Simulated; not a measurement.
# Sb4As2Se4, r2SCAN: a self-consistent calculation at fixed positions

Program: an electronic-structure code (development build), plane waves with its own PAW datasets. The cell is a known structure type with other elements put in, then strained and with its atoms displaced. It was generated, and needn't be a real material.

## Input

Lengths are in Å, energies in eV and positions fractional. Keys for the starting density, mixing and convergence are left out.

```yaml
crystal:
  lattice:
    - [0.005205, 4.061938, -0.004005]
    - [5.532987, -2.023903, -0.001782]
    - [-0.038012, 2.042334, -11.664378]
  atoms:
    - { symbol: Sb, position: [0.954639, 0.763712, 0.823519] }
    - { symbol: Sb, position: [0.026145, 0.284187, 0.170812] }
    - { symbol: Sb, position: [0.811518, 0.20386, 0.601988] }
    - { symbol: Sb, position: [0.149871, 0.730127, 0.399356] }
    - { symbol: As, position: [0.410434, 0.761381, 0.988331] }
    - { symbol: As, position: [0.618713, 0.227885, 0.025798] }
    - { symbol: Se, position: [0.219386, 0.197422, 0.753485] }
    - { symbol: Se, position: [0.80796, 0.822375, 0.242398] }
    - { symbol: Se, position: [0.623417, 0.811443, 0.583337] }
    - { symbol: Se, position: [0.375582, 0.201892, 0.407632] }
kpoints:
  mp_grid: { grid: [5, 3, 2], shift: [0.0, 0.0, 0.5] }
magnetization:
  spin_polarized: false
scf:
  occupations: { method: fermi_dirac }
  lower_state_search: "off"
hamiltonian:
  pseudopotentials: { kind: paw }
  xc: r2scan
basis:
  ecutwfc: 500
```

## Result

- Free energy: -57637.9987 eV per cell, -5763.7999 eV per atom (its zero depends on the PAW datasets)
- Energy extrapolated to zero smearing: -57637.9950 eV per cell
- Valence electrons: 154
- k-points at the start of the run: 15
- Spin: not polarised

Electrons near each atom are the smooth valence density's integral over a sphere (radii in Å: Sb 1.40, As 1.40, Se 1.40). The spheres may overlap, only waves up to 11 Å⁻¹ are summed, and the values aren't ionic charges.

| Atom | Electrons |
|---|---|
| Sb 1 | 13.01 |
| Sb 2 | 13.02 |
| Sb 3 | 13.28 |
| Sb 4 | 12.90 |
| As 5 | 13.87 |
| As 6 | 13.99 |
| Se 7 | 15.11 |
| Se 8 | 14.99 |
| Se 9 | 15.35 |
| Se 10 | 15.01 |

Long-wave Fourier components of the smooth valence density, as its integral over the cell times exp(-iG·r), in electrons:

| h k l | d, Å | Re | Im |
|---|---|---|---|
| 0 0 1 | 11.662 | -6.36 | -1.69 |
| 0 0 2 | 5.831 | 2.98 | -2.86 |
| 0 1 0 | 5.536 | 23.3 | -0.39 |
| 0 1 -1 | 5.006 | -8.76 | -4.69 |
| 0 1 1 | 4.995 | -5.60 | 4.47 |
| 0 1 -2 | 4.020 | 17.6 | 4.65 |
| 0 1 2 | 4.009 | -21.8 | -1.21 |
| 0 0 3 | 3.888 | 7.09 | -3.92 |
| 1 0 1 | 3.767 | 0.01 | -1.12 |
| 1 0 0 | 3.766 | 1.37 | 3.49 |
| 1 -1 1 | 3.762 | -7.96 | 5.13 |
| 1 -1 0 | 3.759 | 5.35 | 3.99 |
| 1 0 2 | 3.427 | -6.62 | 3.99 |
| 1 -1 2 | 3.425 | 1.50 | 9.09 |

This state isn't known to be the ground state.
